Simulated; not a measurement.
# Ti4Zr6Ga6, PBE: a self-consistent calculation at fixed positions

Program: an electronic-structure code (development build), plane waves with its own PAW datasets. The cell is strained, with displaced atoms. It was generated, and needn't be a real material.

## Input

Lengths are in Å, energies in eV and positions fractional. Keys for the starting density, mixing and convergence are left out.

```yaml
crystal:
  lattice:
    - [8.031501, 0.065032, 0.017716]
    - [-3.959431, 6.948891, -0.024432]
    - [0.012321, -0.012507, 5.667199]
  atoms:
    - { symbol: Ti, position: [0.300963, 0.667292, 0.019901] }
    - { symbol: Ti, position: [0.688648, 0.334191, 0.503839] }
    - { symbol: Ti, position: [0.641264, 0.330255, 0.03243] }
    - { symbol: Ti, position: [0.337135, 0.682614, 0.523317] }
    - { symbol: Zr, position: [0.288226, 0.045223, 0.177037] }
    - { symbol: Zr, position: [0.220784, 0.224421, 0.74991] }
    - { symbol: Zr, position: [0.00021, 0.26622, 0.253642] }
    - { symbol: Zr, position: [0.722242, 0.977503, 0.777787] }
    - { symbol: Zr, position: [0.745922, 0.740614, 0.262937] }
    - { symbol: Zr, position: [0.005076, 0.778759, 0.784123] }
    - { symbol: Ga, position: [0.620512, 0.025198, 0.261398] }
    - { symbol: Ga, position: [0.602719, 0.596366, 0.756882] }
    - { symbol: Ga, position: [0.967505, 0.597531, 0.257359] }
    - { symbol: Ga, position: [0.378938, 0.971891, 0.756105] }
    - { symbol: Ga, position: [0.362041, 0.351619, 0.220751] }
    - { symbol: Ga, position: [0.030501, 0.422449, 0.729374] }
kpoints:
  mp_grid: { grid: [3, 3, 3], shift: [0.0, 0.0, 0.0] }
magnetization:
  spin_polarized: false
scf:
  occupations: { method: fermi_dirac }
  lower_state_search: "off"
hamiltonian:
  pseudopotentials: { kind: paw }
  xc: pbe
basis:
  ecutwfc: 420
```

## Result

- Free energy: -57803.5399 eV per cell, -3612.7212 eV per atom (its zero depends on the PAW datasets)
- Energy extrapolated to zero smearing: -57803.2540 eV per cell
- Valence electrons: 198
- k-points at the start of the run: 14
- Spin: not polarised

Electrons near each atom are the smooth valence density's integral over a sphere (radii in Å: Ti 1.40, Zr 1.40, Ga 1.40). The spheres may overlap, only waves up to 11 Å⁻¹ are summed, and the values aren't ionic charges.

| Atom | Electrons |
|---|---|
| Ti 1 | 10.79 |
| Ti 2 | 10.82 |
| Ti 3 | 10.93 |
| Ti 4 | 10.81 |
| Zr 5 | 10.29 |
| Zr 6 | 9.95 |
| Zr 7 | 9.98 |
| Zr 8 | 9.92 |
| Zr 9 | 9.92 |
| Zr 10 | 9.98 |
| Ga 11 | 12.31 |
| Ga 12 | 12.20 |
| Ga 13 | 12.33 |
| Ga 14 | 12.45 |
| Ga 15 | 12.58 |
| Ga 16 | 12.27 |

Long-wave Fourier components of the smooth valence density, as its integral over the cell times exp(-iG·r), in electrons:

| h k l | d, Å | Re | Im |
|---|---|---|---|
| 1 0 0 | 7.010 | -13.1 | -2.97 |
| 0 1 0 | 6.981 | -12.2 | -2.33 |
| 1 -1 0 | 6.913 | -16.1 | -4.02 |
| 0 0 1 | 5.667 | 7.04 | -0.87 |
| 1 0 1 | 4.411 | 4.03 | -6.43 |
| 0 1 -1 | 4.410 | 16.6 | -3.41 |
| 1 0 -1 | 4.404 | -10.4 | -8.19 |
| 1 -1 1 | 4.396 | 0.69 | -6.19 |
| 0 1 1 | 4.390 | -7.27 | 2.03 |
| 1 -1 -1 | 4.370 | 9.70 | -8.60 |
| 1 1 0 | 4.055 | -17.1 | -0.64 |
| 2 -1 0 | 4.015 | -2.58 | 2.55 |
| 1 -2 0 | 3.999 | -4.30 | 3.80 |
| 2 0 0 | 3.505 | -9.82 | -3.56 |

This state isn't known to be the ground state.
